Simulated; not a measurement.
# Rh4Ge4Sm2, PBEsol +U: a self-consistent calculation at fixed positions

Program: an electronic-structure code (development build), plane waves with its own PAW datasets. The cell is a slab in vacuum. It was generated, and needn't be a real material.

## Input

Lengths are in Å, energies in eV and positions fractional. Keys for the starting density, mixing and convergence are left out.

```yaml
crystal:
  lattice:
    - [4.184317, 0.0, 0.0]
    - [-0.013043, 4.191033, 0.0]
    - [0.0, 0.0, 26.10585156]
  atoms:
    - { symbol: Rh, position: [0.889509, 0.335594, 0.32731495] }
    - { symbol: Rh, position: [0.279779, 0.858974, 0.5225795] }
    - { symbol: Rh, position: [0.288657, 0.848948, 0.3255975] }
    - { symbol: Rh, position: [0.790692, 0.264275, 0.53360908] }
    - { symbol: Ge, position: [0.814759, 0.827515, 0.48758589] }
    - { symbol: Ge, position: [0.265135, 0.374306, 0.6744025] }
    - { symbol: Ge, position: [0.790732, 0.792598, 0.3724229] }
    - { symbol: Ge, position: [0.353478, 0.337864, 0.58478315] }
    - { symbol: Sm, position: [0.343757, 0.334149, 0.42148863] }
    - { symbol: Sm, position: [0.789621, 0.795125, 0.64161203] }
kpoints:
  mp_grid: { grid: [4, 4, 1], shift: [0.5, 0.0, 0.0] }
magnetization:
  spin_polarized: false
scf:
  occupations: { method: fermi_dirac }
hamiltonian:
  pseudopotentials: { kind: paw }
  xc: pbesol
  hubbard:
    projectors: all-electron-ortho-atomic
    sites: [{ species: Sm, l: f, u_eff: 2.07 }]
efield:
  axis: 3
  dipole_correction: true
basis:
  ecutwfc: 420
```

## Result

- Free energy: -58648.2930 eV per cell, -5864.8293 eV per atom (its zero depends on the PAW datasets)
- Energy extrapolated to zero smearing: -58648.0948 eV per cell
- Valence electrons: 156
- k-points at the start of the run: 8
- Spin: not polarised

Electrons near each atom are the smooth valence density's integral over a sphere (radii in Å: Rh 1.40, Ge 1.40, Sm 1.40). The spheres may overlap, only waves up to 11 Å⁻¹ are summed, and the values aren't ionic charges.

| Atom | Electrons |
|---|---|
| Rh 1 | 16.20 |
| Rh 2 | 16.52 |
| Rh 3 | 16.15 |
| Rh 4 | 16.53 |
| Ge 5 | 13.74 |
| Ge 6 | 12.95 |
| Ge 7 | 13.37 |
| Ge 8 | 13.27 |
| Sm 9 | 13.64 |
| Sm 10 | 13.68 |

Eigenvalues of the Hubbard occupation matrices (for one spin):

- Sm 9 4f: 0.01 0.01 0.01 0.02 0.89 0.92 0.94
- Sm 10 4f: 0.01 0.01 0.01 0.01 0.88 0.92 0.95

Long-wave Fourier components of the smooth valence density, as its integral over the cell times exp(-iG·r), in electrons:

| h k l | d, Å | Re | Im |
|---|---|---|---|
| 0 0 1 | 26.106 | -115 | -10.9 |
| 0 0 2 | 13.053 | 29.0 | 6.19 |
| 0 0 3 | 8.702 | 26.3 | 11.7 |
| 0 0 4 | 6.527 | -16.8 | -26.0 |
| 0 0 5 | 5.221 | -25.4 | 24.8 |
| 0 0 6 | 4.351 | 45.6 | -13.8 |
| 0 1 0 | 4.191 | -0.12 | 0.67 |
| 1 0 0 | 4.184 | 3.75 | -2.14 |
| 0 1 1 | 4.138 | 5.51 | -8.11 |
| 0 1 -1 | 4.138 | -11.6 | 6.80 |
| 1 0 1 | 4.132 | 5.28 | -8.80 |
| 1 0 -1 | 4.132 | -6.10 | 6.17 |
| 0 1 2 | 3.990 | -1.34 | 6.55 |
| 0 1 -2 | 3.990 | 20.1 | -6.41 |

This state isn't known to be the ground state.
